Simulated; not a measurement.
# Br6CH2, r2SCAN with spin-orbit coupling: a self-consistent calculation at fixed positions

Program: an electronic-structure code (development build), plane waves with its own PAW datasets. The cell is a crystal's, with a point defect. It was generated, and needn't be a real material.

## Input

Lengths are in Å, energies in eV and positions fractional. Keys for the starting density, mixing and convergence are left out.

```yaml
crystal:
  lattice:
    - [3.094256, 5.226672, -0.029549]
    - [-3.183213, 5.278031, -0.063662]
    - [0.039304, -0.062004, 7.152375]
  atoms:
    - { symbol: Br, position: [0.702491, 0.941203, 0.004284] }
    - { symbol: Br, position: [0.048327, 0.63167, 0.49307] }
    - { symbol: Br, position: [0.37023, 0.681134, 0.992864] }
    - { symbol: Br, position: [0.310635, 0.043968, 0.515885] }
    - { symbol: Br, position: [0.942529, 0.37262, 0.002362] }
    - { symbol: Br, position: [0.629981, 0.317691, 0.502626] }
    - { symbol: C, position: [0.680925, 0.657432, 0.078109] }
    - { symbol: H, position: [0.673081, 0.671685, 0.244951] }
    - { symbol: H, position: [0.331239, 0.327295, 0.740095] }
kpoints:
  mp_grid: { grid: [4, 4, 3], shift: [0.0, 0.5, 0.5] }
magnetization:
  noncollinear: true
  spin_orbit: true
scf:
  occupations: { method: fermi_dirac }
hamiltonian:
  pseudopotentials: { kind: paw_fr }
  xc: r2scan
basis:
  ecutwfc: 500
```

## Result

- Free energy: -17015.9745 eV per cell, -1890.6638 eV per atom (its zero depends on the PAW datasets)
- Energy extrapolated to zero smearing: -17015.8879 eV per cell
- Valence electrons: 48
- k-points at the start of the run: 24
- Spin: spinor wavefunctions, with every site's spin moment under 0.01 μB

Electrons near each atom are the smooth valence density's integral over a sphere (radii in Å: Br 1.40, C 1.06, H 0.66). The spheres may overlap, only waves up to 11 Å⁻¹ are summed, and the values aren't ionic charges.

| Atom | Electrons |
|---|---|
| Br 1 | 6.22 |
| Br 2 | 5.80 |
| Br 3 | 6.20 |
| Br 4 | 5.79 |
| Br 5 | 6.35 |
| Br 6 | 5.79 |
| C 7 | 4.15 |
| H 8 | 0.75 |
| H 9 | 0.34 |

Long-wave Fourier components of the smooth valence density, as its integral over the cell times exp(-iG·r), in electrons:

| h k l | d, Å | Re | Im |
|---|---|---|---|
| 0 0 1 | 7.151 | 3.00 | -1.28 |
| 0 1 0 | 5.427 | -4.15 | 3.35 |
| 1 0 0 | 5.349 | -2.87 | 3.43 |
| 1 1 0 | 5.251 | -3.36 | -2.79 |
| 0 1 -1 | 4.362 | -4.11 | 5.56 |
| 0 1 1 | 4.286 | 0.83 | 7.85 |
| 1 0 1 | 4.284 | 2.12 | 7.18 |
| 1 0 -1 | 4.283 | -3.84 | 7.15 |
| 1 1 -1 | 4.268 | 0.38 | -7.12 |
| 1 1 1 | 4.198 | -2.88 | -5.14 |
| 0 0 2 | 3.576 | 21.8 | -3.00 |
| 1 -1 0 | 3.138 | -4.45 | -0.45 |
| 1 2 0 | 3.079 | -4.47 | -0.07 |
| 2 1 0 | 3.036 | -5.47 | -0.33 |

A later search on this cell and these settings reached a state 7.3 meV per atom lower, so the state above isn't the ground state.
